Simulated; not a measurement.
# Mg2Mn4O8, PBE: a self-consistent calculation at fixed positions

Program: an electronic-structure code (development build), plane waves with its own PAW datasets. The cell matches entry 1528844 of the Crystallography Open Database, at 0.986 times its volume per atom.

## Input

Lengths are in Å, energies in eV and positions fractional. Keys for the starting density, mixing and convergence are left out.

```yaml
crystal:
  lattice:
    - [0.0, 5.700368, 0.0]
    - [5.700368, 0.0, 0.0]
    - [2.850184, 2.850184, -4.620413]
  atoms:
    - { symbol: Mg, position: [0.0, 0.0, 0.0] }
    - { symbol: Mg, position: [0.75, 0.25, 0.5] }
    - { symbol: Mn, position: [0.875, 0.625, 0.75] }
    - { symbol: Mn, position: [0.375, 0.625, 0.25] }
    - { symbol: Mn, position: [0.375, 0.625, 0.75] }
    - { symbol: Mn, position: [0.375, 0.125, 0.25] }
    - { symbol: O, position: [0.624, 0.377, 0.246] }
    - { symbol: O, position: [0.127, 0.38, 0.746] }
    - { symbol: O, position: [0.13, 0.377, 0.246] }
    - { symbol: O, position: [0.127, 0.874, 0.746] }
    - { symbol: O, position: [0.126, 0.873, 0.254] }
    - { symbol: O, position: [0.623, 0.376, 0.754] }
    - { symbol: O, position: [0.62, 0.873, 0.254] }
    - { symbol: O, position: [0.623, 0.87, 0.754] }
kpoints:
  mp_grid: { grid: [4, 4, 4], shift: [0.0, 0.0, 0.5] }
magnetization:
  spin_polarized: false
scf:
  occupations: { method: fermi_dirac }
  lower_state_search: "off"
hamiltonian:
  pseudopotentials: { kind: paw }
  xc: pbe
basis:
  ecutwfc: 420
```

## Result

- Free energy: -23983.0063 eV per cell, -1713.0719 eV per atom (its zero depends on the PAW datasets)
- Energy extrapolated to zero smearing: -23982.6360 eV per cell
- Valence electrons: 128
- k-points at the start of the run: 11
- Spin: not polarised

Electrons near each atom are the smooth valence density's integral over a sphere (radii in Å: Mg 1.40, Mn 1.40, O 0.95). The spheres may overlap, only waves up to 11 Å⁻¹ are summed, and the values aren't ionic charges.

| Atom | Electrons |
|---|---|
| Mg 1 | 10.54 |
| Mg 2 | 10.54 |
| Mn 3 | 14.77 |
| Mn 4 | 14.77 |
| Mn 5 | 14.77 |
| Mn 6 | 14.77 |
| O 7 | 5.68 |
| O 8 | 5.68 |
| O 9 | 5.68 |
| O 10 | 5.68 |
| O 11 | 5.68 |
| O 12 | 5.68 |
| O 13 | 5.68 |
| O 14 | 5.68 |

Long-wave Fourier components of the smooth valence density, as its integral over the cell times exp(-iG·r), in electrons:

| h k l | d, Å | Re | Im |
|---|---|---|---|
| 0 1 0 | 4.852 | -9.96 | 9.96 |
| 0 1 1 | 4.852 | -9.96 | -9.96 |
| 1 0 0 | 4.852 | -9.96 | -9.96 |
| 1 0 1 | 4.852 | -9.96 | 9.96 |
| 1 1 0 | 3.037 | 14.3 | 0.00 |
| 1 1 2 | 3.037 | 14.3 | 0.00 |
| 1 -1 1 | 3.037 | 14.3 | 0.00 |
| 1 -1 -1 | 3.037 | 14.3 | 0.00 |
| 0 2 1 | 2.850 | 13.9 | 0.00 |
| 2 0 1 | 2.850 | 13.9 | 0.00 |
| 0 1 2 | 2.710 | 20.3 | -20.3 |
| 0 1 -1 | 2.710 | 20.3 | 20.3 |
| 1 0 2 | 2.710 | 20.3 | 20.3 |
| 1 0 -1 | 2.710 | 20.3 | -20.3 |

This state isn't known to be the ground state.
